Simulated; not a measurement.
# CrRu, a composed functional: a self-consistent calculation at fixed positions

Program: an electronic-structure code (development build), plane waves with its own PAW datasets. The system is an isolated atom, molecule or cluster in a periodic box.

## Input

Lengths are in Å, energies in eV and positions fractional. Keys for the starting density, mixing and convergence are left out.

```yaml
crystal:
  lattice:
    - [11.104806, 0.0, 0.0]
    - [0.0, 12.249876, 0.0]
    - [0.0, 0.0, 12.241423]
  atoms:
    - { symbol: Cr, position: [0.5323051, 0.569676867, 0.591350825], spin: 6.0 }
    - { symbol: Ru, position: [0.4676949, 0.430323133, 0.408649175], spin: 4.0 }
kpoints:
  mp_grid: { grid: [1, 1, 1], shift: [0, 0, 0] }
magnetization:
  spin_polarized: true
scf:
  occupations: { method: gaussian, width: 0.0259 }
hamiltonian:
  pseudopotentials: { kind: paw }
  xc:
    exchange: hjs_pbesol
    correlation: pbesol
    exx: { coeff: 0.211, omega: 0.17 }
basis:
  ecutwfc: 420
```

## Result

- Free energy: -9179.0070 eV per cell, -4589.5035 eV per atom (its zero depends on the PAW datasets)
- Valence electrons: 30
- k-points at the start of the run: 1
- Spin: collinear
- Total spin moment of the cell: about 2.0 μB

Electrons near each atom are the smooth valence density's integral over a sphere (radii in Å: Cr 1.40, Ru 1.40). The spheres may overlap, only waves up to 11 Å⁻¹ are summed, and the values aren't ionic charges. The spin moments are the program's own, from other spheres that don't overlap.

| Atom | Electrons | Spin moment, μB |
|---|---|---|
| Cr 1 | 12.80 | 4.51 |
| Ru 2 | 14.53 | -2.67 |

Long-wave Fourier components of the smooth valence density, as its integral over the cell times exp(-iG·r), in electrons:

| h k l | d, Å | Re | Im |
|---|---|---|---|
| 0 1 0 | 12.250 | -26.3 | -0.86 |
| 0 0 1 | 12.241 | -24.5 | -1.10 |
| 1 0 0 | 11.105 | -28.2 | -0.40 |
| 0 1 1 | 8.659 | 15.1 | 1.55 |
| 0 1 -1 | 8.659 | 27.8 | -0.26 |
| 1 1 0 | 8.227 | 22.5 | 1.09 |
| 1 -1 0 | 8.227 | 27.1 | -0.43 |
| 1 0 1 | 8.225 | 20.0 | 1.27 |
| 1 0 -1 | 8.225 | 26.0 | -0.66 |
| 1 1 1 | 6.829 | -9.70 | -1.52 |
| 1 1 -1 | 6.829 | -27.0 | -0.11 |
| 1 -1 1 | 6.829 | -25.5 | -0.56 |
| 1 -1 -1 | 6.829 | -18.8 | 1.20 |
| 0 2 0 | 6.125 | 17.1 | 1.19 |

This state isn't known to be the ground state.
